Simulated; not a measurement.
# RbF2, r2SCAN: a self-consistent calculation at fixed positions

Program: an electronic-structure code (development build), plane waves with its own PAW datasets. The system is an isolated atom, molecule or cluster in a periodic box.

## Input

Lengths are in Å, energies in eV and positions fractional. Keys for the starting density, mixing and convergence are left out.

```yaml
crystal:
  lattice:
    - [13.331692, 0.0, 0.0]
    - [0.0, 14.134508, 0.0]
    - [0.0, 0.0, 11.485124]
  atoms:
    - { symbol: Rb, position: [0.410474599, 0.559849277, 0.545164763] }
    - { symbol: F, position: [0.391836161, 0.36958053, 0.454835237] }
    - { symbol: F, position: [0.608163839, 0.63041947, 0.53104613] }
kpoints:
  mp_grid: { grid: [1, 1, 1], shift: [0.0, 0.0, 0.0] }
magnetization:
  spin_polarized: false
scf:
  occupations: { method: gaussian, width: 0.0479 }
  lower_state_search: "off"
hamiltonian:
  pseudopotentials: { kind: paw }
  xc: r2scan
total_charge: 1
basis:
  ecutwfc: 500
```

## Result

- Free energy: -4884.3117 eV per cell, -1628.1039 eV per atom (its zero depends on the PAW datasets)
- Energy extrapolated to zero smearing: -4884.2643 eV per cell
- Valence electrons: 22
- k-points at the start of the run: 1
- Spin: not polarised

Electrons near each atom are the smooth valence density's integral over a sphere (radii in Å: Rb 1.40, F 0.96). The spheres may overlap, only waves up to 11 Å⁻¹ are summed, and the values aren't ionic charges.

| Atom | Electrons |
|---|---|
| Rb 1 | 7.42 |
| F 2 | 6.26 |
| F 3 | 6.27 |

Long-wave Fourier components of the smooth valence density, as its integral over the cell times exp(-iG·r), in electrons:

| h k l | d, Å | Re | Im |
|---|---|---|---|
| 0 1 0 | 14.134 | -16.7 | 2.87 |
| 1 0 0 | 13.332 | -17.3 | -4.15 |
| 0 0 1 | 11.485 | -20.7 | 1.57 |
| 1 1 0 | 9.698 | 8.43 | 1.39 |
| 1 -1 0 | 9.698 | 17.9 | 6.11 |
| 0 1 1 | 8.914 | 12.5 | -4.30 |
| 0 1 -1 | 8.914 | 18.7 | -1.19 |
| 1 0 1 | 8.701 | 15.3 | 2.41 |
| 1 0 -1 | 8.701 | 17.1 | 5.05 |
| 1 1 1 | 7.410 | -5.02 | 0.81 |
| 1 1 -1 | 7.410 | -10.5 | -3.09 |
| 1 -1 1 | 7.410 | -19.0 | -5.00 |
| 1 -1 -1 | 7.410 | -14.8 | -6.28 |
| 0 2 0 | 7.067 | 4.37 | -4.89 |

This state isn't known to be the ground state.
